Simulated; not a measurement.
# La8Ga6, a composed functional: a self-consistent calculation at fixed positions

Program: an electronic-structure code (development build), plane waves with its own PAW datasets. The cell is a known structure type with other elements put in, then strained and with its atoms displaced. It was generated, and needn't be a real material.

## Input

Lengths are in Å, energies in eV and positions fractional. Keys for the starting density, mixing and convergence are left out.

```yaml
crystal:
  lattice:
    - [-4.65469, 4.658015, 4.620831]
    - [4.692044, -4.6032, 4.60337]
    - [4.691362, 4.639871, -4.566016]
  atoms:
    - { symbol: La, position: [0.144276, 0.16047, 0.140575] }
    - { symbol: La, position: [0.823462, 0.451082, 0.004292] }
    - { symbol: La, position: [0.496614, 0.021366, 0.35808] }
    - { symbol: La, position: [0.02934, 0.916942, 0.508] }
    - { symbol: La, position: [0.396942, 0.511447, 0.01985] }
    - { symbol: La, position: [0.634427, 0.643142, 0.662734] }
    - { symbol: La, position: [0.035637, 0.376172, 0.506854] }
    - { symbol: La, position: [0.476383, 0.989823, 0.828763] }
    - { symbol: Ga, position: [0.269837, 0.64963, 0.396862] }
    - { symbol: Ga, position: [0.397408, 0.234854, 0.623064] }
    - { symbol: Ga, position: [0.744349, 0.899948, 0.10579] }
    - { symbol: Ga, position: [0.135402, 0.781887, 0.881212] }
    - { symbol: Ga, position: [0.598256, 0.346343, 0.230478] }
    - { symbol: Ga, position: [0.877309, 0.103586, 0.736242] }
kpoints:
  mp_grid: { grid: [3, 3, 3], shift: [0.0, 0.5, 0.5] }
magnetization:
  spin_polarized: false
scf:
  occupations: { method: fermi_dirac }
  lower_state_search: "off"
hamiltonian:
  pseudopotentials: { kind: paw }
  xc: { exchange: r2scan, correlation: pbe }
basis:
  ecutwfc: 500
```

## Result

- Free energy: -72855.4562 eV per cell, -5203.9612 eV per atom (its zero depends on the PAW datasets)
- Energy extrapolated to zero smearing: -72855.2413 eV per cell
- Valence electrons: 166
- k-points at the start of the run: 14
- Spin: not polarised

Electrons near each atom are the smooth valence density's integral over a sphere (radii in Å: La 1.40, Ga 1.40). The spheres may overlap, only waves up to 11 Å⁻¹ are summed, and the values aren't ionic charges.

| Atom | Electrons |
|---|---|
| La 1 | 8.26 |
| La 2 | 8.22 |
| La 3 | 8.25 |
| La 4 | 8.25 |
| La 5 | 8.21 |
| La 6 | 8.20 |
| La 7 | 8.18 |
| La 8 | 8.33 |
| Ga 9 | 12.11 |
| Ga 10 | 12.32 |
| Ga 11 | 12.07 |
| Ga 12 | 11.96 |
| Ga 13 | 12.12 |
| Ga 14 | 12.06 |

Long-wave Fourier components of the smooth valence density, as its integral over the cell times exp(-iG·r), in electrons:

| h k l | d, Å | Re | Im |
|---|---|---|---|
| 0 0 1 | 6.630 | 0.10 | 3.04 |
| 0 1 0 | 6.604 | 9.87 | -5.53 |
| 1 0 0 | 6.587 | -8.58 | -3.66 |
| 1 -1 0 | 6.579 | 1.11 | -1.34 |
| 1 0 -1 | 6.552 | -0.42 | 5.69 |
| 0 1 -1 | 6.510 | 3.64 | -4.20 |
| 1 -1 -1 | 4.691 | 1.46 | -3.67 |
| 1 -1 1 | 4.649 | 3.96 | -0.23 |
| 1 1 -1 | 4.612 | -0.72 | -2.27 |
| 0 1 1 | 3.842 | 0.49 | 18.5 |
| 1 0 1 | 3.826 | 4.09 | 24.0 |
| 1 1 0 | 3.811 | 15.1 | 15.8 |
| 1 -2 0 | 3.806 | 13.6 | 16.0 |
| 1 0 -2 | 3.806 | -8.47 | -19.8 |

This state isn't known to be the ground state.
